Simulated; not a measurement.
# F8Nd2Li2, PBE: a self-consistent calculation at fixed positions

Program: an electronic-structure code (development build), plane waves with its own PAW datasets. The cell is a known structure type with other elements put in, then strained and with its atoms displaced. It was generated, and needn't be a real material.

## Input

Lengths are in Å, energies in eV and positions fractional. Keys for the starting density, mixing and convergence are left out.

```yaml
crystal:
  lattice:
    - [-0.01756, 5.349743, -0.114601]
    - [5.393779, -0.01756, 0.046579]
    - [2.640999, 2.782002, -5.214714]
  atoms:
    - { symbol: F, position: [0.117761, 0.324487, 0.899678] }
    - { symbol: F, position: [0.831073, 0.990606, 0.411309] }
    - { symbol: F, position: [0.452567, 0.729535, 0.925156] }
    - { symbol: F, position: [0.24452, 0.622729, 0.418251] }
    - { symbol: F, position: [0.886581, 0.695258, 0.095113] }
    - { symbol: F, position: [0.201453, 0.04024, 0.581028] }
    - { symbol: F, position: [0.534456, 0.275104, 0.067317] }
    - { symbol: F, position: [0.727405, 0.372257, 0.618948] }
    - { symbol: Nd, position: [0.872559, 0.615312, 0.742409] }
    - { symbol: Nd, position: [0.125475, 0.353895, 0.241553] }
    - { symbol: Li, position: [0.372341, 0.115262, 0.771617] }
    - { symbol: Li, position: [0.618765, 0.879427, 0.254101] }
kpoints:
  mp_grid: { grid: [4, 4, 4], shift: [0.0, 0.5, 0.5] }
magnetization:
  spin_polarized: false
scf:
  occupations: { method: fermi_dirac }
  lower_state_search: "off"
hamiltonian:
  pseudopotentials: { kind: paw }
  xc: pbe
basis:
  ecutwfc: 420
```

## Result

- Free energy: -21554.1413 eV per cell, -1796.1784 eV per atom (its zero depends on the PAW datasets)
- Energy extrapolated to zero smearing: -21553.5325 eV per cell
- Valence electrons: 90
- k-points at the start of the run: 32
- Spin: not polarised

Electrons near each atom are the smooth valence density's integral over a sphere (radii in Å: F 0.96, Nd 1.40, Li 1.40). The spheres may overlap, only waves up to 11 Å⁻¹ are summed, and the values aren't ionic charges.

| Atom | Electrons |
|---|---|
| F 1 | 6.76 |
| F 2 | 6.79 |
| F 3 | 6.78 |
| F 4 | 6.77 |
| F 5 | 6.72 |
| F 6 | 6.73 |
| F 7 | 6.82 |
| F 8 | 6.78 |
| Nd 9 | 11.85 |
| Nd 10 | 11.83 |
| Li 11 | 3.38 |
| Li 12 | 3.12 |

Long-wave Fourier components of the smooth valence density, as its integral over the cell times exp(-iG·r), in electrons:

| h k l | d, Å | Re | Im |
|---|---|---|---|
| 0 0 1 | 5.176 | 1.03 | 1.43 |
| 1 0 1 | 4.837 | -13.5 | -1.43 |
| 0 1 0 | 4.818 | -13.5 | -2.23 |
| 0 1 1 | 4.749 | -12.8 | -2.94 |
| 1 0 0 | 4.668 | 12.1 | -1.28 |
| 1 -1 0 | 3.808 | 1.41 | -0.63 |
| 1 1 1 | 3.785 | 3.31 | 0.22 |
| 1 -1 1 | 3.133 | 19.1 | -1.96 |
| 1 1 2 | 3.083 | 16.3 | 4.90 |
| 1 1 0 | 3.029 | -11.8 | -0.38 |
| 1 -1 -1 | 3.006 | -13.0 | 2.46 |
| 1 0 2 | 2.959 | 2.39 | -2.73 |
| 0 1 -1 | 2.930 | -7.43 | 2.27 |
| 0 1 2 | 2.884 | -1.07 | 3.38 |

This state isn't known to be the ground state.
